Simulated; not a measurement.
# O6Cs2CuTe, LDA: a self-consistent calculation at fixed positions

Program: an electronic-structure code (development build), plane waves with its own PAW datasets. The cell is a known structure type with other elements put in, then strained and with its atoms displaced. It was generated, and needn't be a real material.

## Input

Lengths are in Å, energies in eV and positions fractional. Keys for the starting density, mixing and convergence are left out.

```yaml
crystal:
  lattice:
    - [-0.049307, 5.735286, 0.042393]
    - [5.591999, -0.049307, -0.027707]
    - [2.792943, 2.809945, -4.307588]
  atoms:
    - { symbol: O, position: [0.202508, 0.29412, 0.007204] }
    - { symbol: O, position: [0.289285, 0.769728, 0.997945] }
    - { symbol: O, position: [0.792179, 0.703073, 0.988238] }
    - { symbol: O, position: [0.711251, 0.20906, 0.993627] }
    - { symbol: O, position: [0.295797, 0.319196, 0.429793] }
    - { symbol: O, position: [0.706519, 0.720787, 0.573336] }
    - { symbol: Cs, position: [0.737872, 0.248035, 0.497915] }
    - { symbol: Cs, position: [0.219388, 0.741395, 0.511686] }
    - { symbol: Cu, position: [0.010079, 0.98503, 0.00151] }
    - { symbol: Te, position: [0.504983, 0.506511, 0.9888] }
kpoints:
  mp_grid: { grid: [4, 4, 4], shift: [0.0, 0.0, 0.5] }
magnetization:
  spin_polarized: true
  magnetic_field: 119.79
scf:
  occupations: { method: fermi_dirac }
hamiltonian:
  pseudopotentials: { kind: paw }
  xc: lda
basis:
  ecutwfc: 420
```

## Result

- Free energy: -27716.0971 eV per cell, -2771.6097 eV per atom (its zero depends on the PAW datasets)
- Energy extrapolated to zero smearing: -27715.9522 eV per cell
- Valence electrons: 89
- k-points at the start of the run: 32
- Spin: collinear
- Total spin moment of the cell: about 2.2 μB

Electrons near each atom are the smooth valence density's integral over a sphere (radii in Å: O 0.95, Cs 1.40, Cu 1.40, Te 1.40). The spheres may overlap, only waves up to 11 Å⁻¹ are summed, and the values aren't ionic charges. The spin moments are the program's own, from other spheres that don't overlap.

| Atom | Electrons | Spin moment, μB |
|---|---|---|
| O 1 | 5.57 | 0.25 |
| O 2 | 5.63 | 0.26 |
| O 3 | 5.61 | 0.28 |
| O 4 | 5.53 | 0.32 |
| O 5 | 5.60 | 0.27 |
| O 6 | 5.73 | 0.12 |
| Cs 7 | 6.79 | 0.07 |
| Cs 8 | 6.77 | 0.07 |
| Cu 9 | 18.40 | 0.45 |
| Te 10 | 15.33 | 0.00 |

Long-wave Fourier components of the smooth valence density, as its integral over the cell times exp(-iG·r), in electrons:

| h k l | d, Å | Re | Im |
|---|---|---|---|
| 1 0 0 | 4.809 | 2.47 | -0.49 |
| 1 0 1 | 4.743 | 2.07 | -1.70 |
| 0 1 1 | 4.713 | 1.20 | 1.35 |
| 0 1 0 | 4.671 | -0.02 | 2.59 |
| 0 0 1 | 4.314 | 29.0 | 1.50 |
| 1 -1 0 | 4.038 | 26.0 | -1.38 |
| 1 1 1 | 3.969 | 26.6 | -1.96 |
| 1 -1 -1 | 2.974 | 19.3 | -2.17 |
| 1 1 0 | 2.926 | 20.6 | 1.93 |
| 1 -1 1 | 2.923 | 19.7 | -1.53 |
| 1 1 2 | 2.916 | 19.5 | 3.08 |
| 2 0 1 | 2.867 | 21.5 | -1.32 |
| 0 2 1 | 2.796 | 21.0 | -1.04 |
| 1 0 -1 | 2.587 | 11.2 | 0.06 |

This state isn't known to be the ground state.
